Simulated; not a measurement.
# Br6Pd2Rb2, PBE: a self-consistent calculation at fixed positions

Program: an electronic-structure code (development build), plane waves with its own PAW datasets. The cell is a known structure type with other elements put in, then strained and with its atoms displaced. It was generated, and needn't be a real material.

## Input

Lengths are in Å, energies in eV and positions fractional. Keys for the starting density, mixing and convergence are left out.

```yaml
crystal:
  lattice:
    - [3.665916, 6.48275, -0.072289]
    - [-3.644813, 6.470566, -0.006387]
    - [-0.056505, -0.038947, 6.338004]
  atoms:
    - { symbol: Br, position: [0.176507, 0.688819, 0.26581] }
    - { symbol: Br, position: [0.342641, 0.819698, 0.769924] }
    - { symbol: Br, position: [0.182456, 0.133273, 0.265135] }
    - { symbol: Br, position: [0.835791, 0.32361, 0.778812] }
    - { symbol: Br, position: [0.674989, 0.165779, 0.277105] }
    - { symbol: Br, position: [0.833028, 0.838149, 0.765217] }
    - { symbol: Pd, position: [0.004706, 0.002907, 0.992684] }
    - { symbol: Pd, position: [0.994578, 0.990296, 0.475752] }
    - { symbol: Rb, position: [0.323544, 0.330096, 0.756421] }
    - { symbol: Rb, position: [0.667893, 0.658966, 0.246588] }
kpoints:
  mp_grid: { grid: [3, 3, 3], shift: [0.5, 0.5, 0.0] }
magnetization:
  spin_polarized: false
scf:
  occupations: { method: methfessel_paxton, width: 0.1604 }
  lower_state_search: "off"
hamiltonian:
  pseudopotentials: { kind: paw }
  xc: pbe
basis:
  ecutwfc: 420
```

## Result

- Free energy: -37187.0079 eV per cell, -3718.7008 eV per atom (its zero depends on the PAW datasets)
- Energy extrapolated to zero smearing: -37187.0074 eV per cell
- Valence electrons: 96
- k-points at the start of the run: 14
- Spin: not polarised

Electrons near each atom are the smooth valence density's integral over a sphere (radii in Å: Br 1.40, Pd 1.40, Rb 1.40). The spheres may overlap, only waves up to 11 Å⁻¹ are summed, and the values aren't ionic charges.

| Atom | Electrons |
|---|---|
| Br 1 | 6.18 |
| Br 2 | 6.06 |
| Br 3 | 6.10 |
| Br 4 | 6.11 |
| Br 5 | 6.15 |
| Br 6 | 6.07 |
| Pd 7 | 17.22 |
| Pd 8 | 17.32 |
| Rb 9 | 7.44 |
| Rb 10 | 7.44 |

Long-wave Fourier components of the smooth valence density, as its integral over the cell times exp(-iG·r), in electrons:

| h k l | d, Å | Re | Im |
|---|---|---|---|
| 1 1 0 | 6.476 | 32.8 | -0.55 |
| 1 0 0 | 6.375 | 30.4 | -0.24 |
| 0 1 0 | 6.357 | 32.4 | 1.51 |
| 0 0 1 | 6.337 | 0.85 | -1.67 |
| 1 1 -1 | 4.557 | 3.18 | -0.26 |
| 1 0 -1 | 4.543 | -1.98 | 0.75 |
| 0 1 1 | 4.510 | 2.77 | -3.02 |
| 1 1 1 | 4.502 | -3.19 | -6.62 |
| 0 1 -1 | 4.467 | -3.65 | 2.03 |
| 1 0 1 | 4.446 | 2.58 | -1.29 |
| 2 1 0 | 3.723 | 28.7 | 1.32 |
| 1 2 0 | 3.712 | 29.2 | 2.35 |
| 1 -1 0 | 3.655 | 28.6 | -0.82 |
| 2 2 0 | 3.238 | 11.4 | 0.61 |

This state isn't known to be the ground state.
